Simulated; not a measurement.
# O2H2Li2, a composed functional: a self-consistent calculation at fixed positions

Program: an electronic-structure code (development build), plane waves with its own PAW datasets. The cell is strained, with displaced atoms. It was generated, and needn't be a real material.

## Input

Lengths are in Å, energies in eV and positions fractional. Keys for the starting density, mixing and convergence are left out.

```yaml
crystal:
  lattice:
    - [3.569924, 0.049578, 0.000557]
    - [0.049578, 3.592462, -0.024]
    - [0.000681, -0.029333, 4.328483]
  atoms:
    - { symbol: O, position: [0.992975, 0.515018, 0.180335] }
    - { symbol: O, position: [0.498576, 0.009131, 0.808596] }
    - { symbol: H, position: [0.00811, 0.489951, 0.420518] }
    - { symbol: H, position: [0.518518, 0.009322, 0.596011] }
    - { symbol: Li, position: [0.001959, 0.002254, 0.999337] }
    - { symbol: Li, position: [0.50024, 0.502016, 0.98676] }
kpoints:
  mp_grid: { grid: [3, 3, 3], shift: [0, 0, 0] }
magnetization:
  spin_polarized: false
scf:
  occupations: { method: fermi_dirac }
hamiltonian:
  pseudopotentials: { kind: paw }
  xc:
    exchange: hjs_pbesol
    correlation: pbesol
    exx: { coeff: 0.306, omega: 0.299 }
basis:
  ecutwfc: 420
```

## Result

The hybrid ran on the mesh above. Its free energy and density were then corrected to a 5×5×4 mesh, by adding the change that a PBEsol run showed between the two meshes.

- Free energy: -1569.2589 eV per cell, -261.5432 eV per atom (its zero depends on the PAW datasets)
- Valence electrons: 20
- k-points at the start of the run: 14
- Spin: not polarised

Electrons near each atom are the smooth valence density's integral over a sphere (radii in Å: O 0.95, H 0.66, Li 1.40). The spheres may overlap, only waves up to 11 Å⁻¹ are summed, and the values aren't ionic charges.

| Atom | Electrons |
|---|---|
| O 1 | 5.82 |
| O 2 | 5.94 |
| H 3 | 0.87 |
| H 4 | 1.18 |
| Li 5 | 3.72 |
| Li 6 | 3.72 |

Long-wave Fourier components of the smooth valence density, as its integral over the cell times exp(-iG·r), in electrons:

| h k l | d, Å | Re | Im |
|---|---|---|---|
| 0 0 1 | 4.328 | 7.65 | 0.40 |
| 0 1 0 | 3.591 | 0.04 | 0.12 |
| 1 0 0 | 3.569 | -0.03 | 0.19 |
| 0 1 -1 | 2.782 | -0.86 | -8.35 |
| 1 0 1 | 2.754 | 0.43 | -8.65 |
| 1 0 -1 | 2.753 | 0.08 | 8.70 |
| 0 1 1 | 2.746 | 0.38 | 8.47 |
| 1 1 0 | 2.567 | -5.44 | 0.40 |
| 1 -1 0 | 2.497 | -5.21 | -0.71 |
| 1 1 -1 | 2.217 | 1.14 | 0.05 |
| 1 1 1 | 2.199 | 1.07 | 0.01 |
| 1 -1 1 | 2.172 | 0.93 | -0.33 |
| 0 0 2 | 2.164 | -1.28 | -0.07 |
| 1 -1 -1 | 2.154 | 1.34 | -0.24 |

This state isn't known to be the ground state.
